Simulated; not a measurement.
# Cs2F2MnSe6, a composed functional: a self-consistent calculation at fixed positions

Program: an electronic-structure code (development build), plane waves with its own PAW datasets. The cell is a crystal's, with a point defect. It was generated, and needn't be a real material.

## Input

Lengths are in Å, energies in eV and positions fractional. Keys for the starting density, mixing and convergence are left out.

```yaml
crystal:
  lattice:
    - [4.068785, 0.04039, 0.008582]
    - [1.959244, -7.627261, 0.083483]
    - [-0.022567, 0.111927, -10.741584]
  atoms:
    - { symbol: Cs, position: [0.729826, 0.519575, 0.746887] }
    - { symbol: Cs, position: [0.253733, 0.48712, 0.253207] }
    - { symbol: F, position: [0.997908, 0.993704, 0.995907] }
    - { symbol: F, position: [0.003413, 0.003943, 0.496661] }
    - { symbol: Mn, position: [0.466172, 0.079933, 0.751932] }
    - { symbol: Se, position: [0.374342, 0.245201, 0.949555] }
    - { symbol: Se, position: [0.629807, 0.764544, 0.447211] }
    - { symbol: Se, position: [0.620985, 0.751599, 0.053606] }
    - { symbol: Se, position: [0.3877, 0.239311, 0.55753] }
    - { symbol: Se, position: [0.06843, 0.889961, 0.746285] }
    - { symbol: Se, position: [0.939465, 0.104895, 0.247615] }
kpoints:
  mp_grid: { grid: [5, 3, 2], shift: [0.0, 0.0, 0.0] }
magnetization:
  spin_polarized: false
scf:
  occupations: { method: methfessel_paxton, width: 0.0246 }
  lower_state_search: "off"
hamiltonian:
  pseudopotentials: { kind: paw }
  xc: { exchange: { b88: 0.75, slater: 0.25 }, correlation: lda }
total_charge: 1
basis:
  ecutwfc: 420
```

## Result

- Free energy: -49829.7430 eV per cell, -4529.9766 eV per atom (its zero depends on the PAW datasets)
- Energy extrapolated to zero smearing: -49829.7426 eV per cell
- Valence electrons: 142
- k-points at the start of the run: 16
- Spin: not polarised

Electrons near each atom are the smooth valence density's integral over a sphere (radii in Å: Cs 1.40, F 0.96, Mn 1.40, Se 1.40). The spheres may overlap, only waves up to 11 Å⁻¹ are summed, and the values aren't ionic charges.

| Atom | Electrons |
|---|---|
| Cs 1 | 6.71 |
| Cs 2 | 6.69 |
| F 3 | 6.50 |
| F 4 | 6.51 |
| Mn 5 | 14.23 |
| Se 6 | 14.65 |
| Se 7 | 14.47 |
| Se 8 | 14.46 |
| Se 9 | 14.67 |
| Se 10 | 14.74 |
| Se 11 | 14.38 |

Long-wave Fourier components of the smooth valence density, as its integral over the cell times exp(-iG·r), in electrons:

| h k l | d, Å | Re | Im |
|---|---|---|---|
| 0 0 1 | 10.740 | -0.06 | 14.6 |
| 0 1 0 | 7.645 | 37.5 | -5.90 |
| 0 1 -1 | 6.290 | -7.51 | -11.8 |
| 0 1 1 | 6.168 | 4.93 | 11.3 |
| 0 0 2 | 5.370 | 3.50 | -1.21 |
| 0 1 -2 | 4.438 | -5.86 | 5.32 |
| 0 1 2 | 4.352 | -6.77 | 6.00 |
| 1 0 0 | 3.951 | -13.2 | -2.45 |
| 1 1 0 | 3.912 | -11.8 | 3.96 |
| 0 2 0 | 3.822 | -16.8 | -9.71 |
| 1 0 1 | 3.709 | 14.5 | -13.1 |
| 1 0 -1 | 3.707 | -14.8 | 11.2 |
| 1 1 -1 | 3.687 | 12.6 | 9.54 |
| 1 1 1 | 3.664 | -11.9 | -11.3 |

This state isn't known to be the ground state.
